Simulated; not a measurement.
# Os2Si2Hf, PBE with spin-orbit coupling: a self-consistent calculation at fixed positions

Program: an electronic-structure code (development build), plane waves with its own PAW datasets. The cell is a known structure type with other elements put in, then strained and with its atoms displaced. It was generated, and needn't be a real material.

## Input

Lengths are in Å, energies in eV and positions fractional. Keys for the starting density, mixing and convergence are left out.

```yaml
crystal:
  lattice:
    - [-0.13984, 3.768587, 0.096968]
    - [3.844116, -0.13984, 0.056048]
    - [1.779831, 1.689274, -4.7633]
  atoms:
    - { symbol: Os, position: [0.736415, 0.253087, 0.51778], spin: 2, spin_axis: [-0.03707, 0.99898, 0.0257] }
    - { symbol: Os, position: [0.246559, 0.749067, 0.506025], spin: 2, spin_axis: [-0.03707, 0.99898, 0.0257] }
    - { symbol: Si, position: [0.369021, 0.397025, 0.232775] }
    - { symbol: Si, position: [0.615514, 0.612338, 0.750586] }
    - { symbol: Hf, position: [0.002032, 0.010763, 0.989977] }
kpoints:
  mp_grid: { grid: [5, 5, 4], shift: [0.0, 0.5, 0.5] }
magnetization:
  noncollinear: true
  spin_orbit: true
scf:
  occupations: { method: methfessel_paxton, width: 0.0457 }
hamiltonian:
  pseudopotentials: { kind: paw_fr }
  xc: pbe
basis:
  ecutwfc: 420
```

## Result

- Free energy: -39839.8237 eV per cell, -7967.9647 eV per atom (its zero depends on the PAW datasets)
- Energy extrapolated to zero smearing: -39839.8236 eV per cell
- Valence electrons: 66
- k-points at the start of the run: 100
- Spin: spinor wavefunctions
- Total spin moment of the cell: about (0.0, 0.0, 0.0) μB

Electrons near each atom are the smooth valence density's integral over a sphere (radii in Å: Os 1.40, Si 1.40, Hf 1.40). The spheres may overlap, only waves up to 11 Å⁻¹ are summed, and the values aren't ionic charges. The spin moments are the program's own, under a smooth weight round each atom that overlaps its neighbours', so an atom can show some of a neighbour's spin and they needn't add up to the total.

| Atom | Electrons | Spin moment (x, y, z), μB |
|---|---|---|
| Os 1 | 15.72 | 0.00, 0.01, 0.00 |
| Os 2 | 15.71 | 0.00, 0.01, 0.00 |
| Si 3 | 4.58 | 0.00, 0.00, 0.00 |
| Si 4 | 5.22 | 0.00, 0.00, 0.00 |
| Hf 5 | 23.98 | 0.00, 0.00, 0.00 |

Long-wave Fourier components of the smooth valence density, as its integral over the cell times exp(-iG·r), in electrons:

| h k l | d, Å | Re | Im |
|---|---|---|---|
| 0 0 1 | 4.833 | -3.42 | 3.33 |
| 0 1 0 | 3.605 | 16.3 | -1.22 |
| 1 0 0 | 3.567 | 16.1 | -0.39 |
| 0 1 1 | 3.526 | 18.0 | -0.24 |
| 1 0 1 | 3.441 | 16.4 | 0.70 |
| 1 -1 0 | 2.790 | 1.43 | 0.03 |
| 1 1 1 | 2.589 | 1.50 | 0.29 |
| 1 0 -1 | 2.513 | 17.0 | -1.02 |
| 0 1 -1 | 2.507 | 15.4 | -2.06 |
| 1 -1 -1 | 2.433 | 28.7 | 1.77 |
| 0 1 2 | 2.429 | 14.3 | 1.13 |
| 0 0 2 | 2.417 | 27.3 | -0.37 |
| 1 -1 1 | 2.400 | 28.5 | 1.54 |
| 1 0 2 | 2.384 | 15.6 | 1.69 |

This state isn't known to be the ground state.
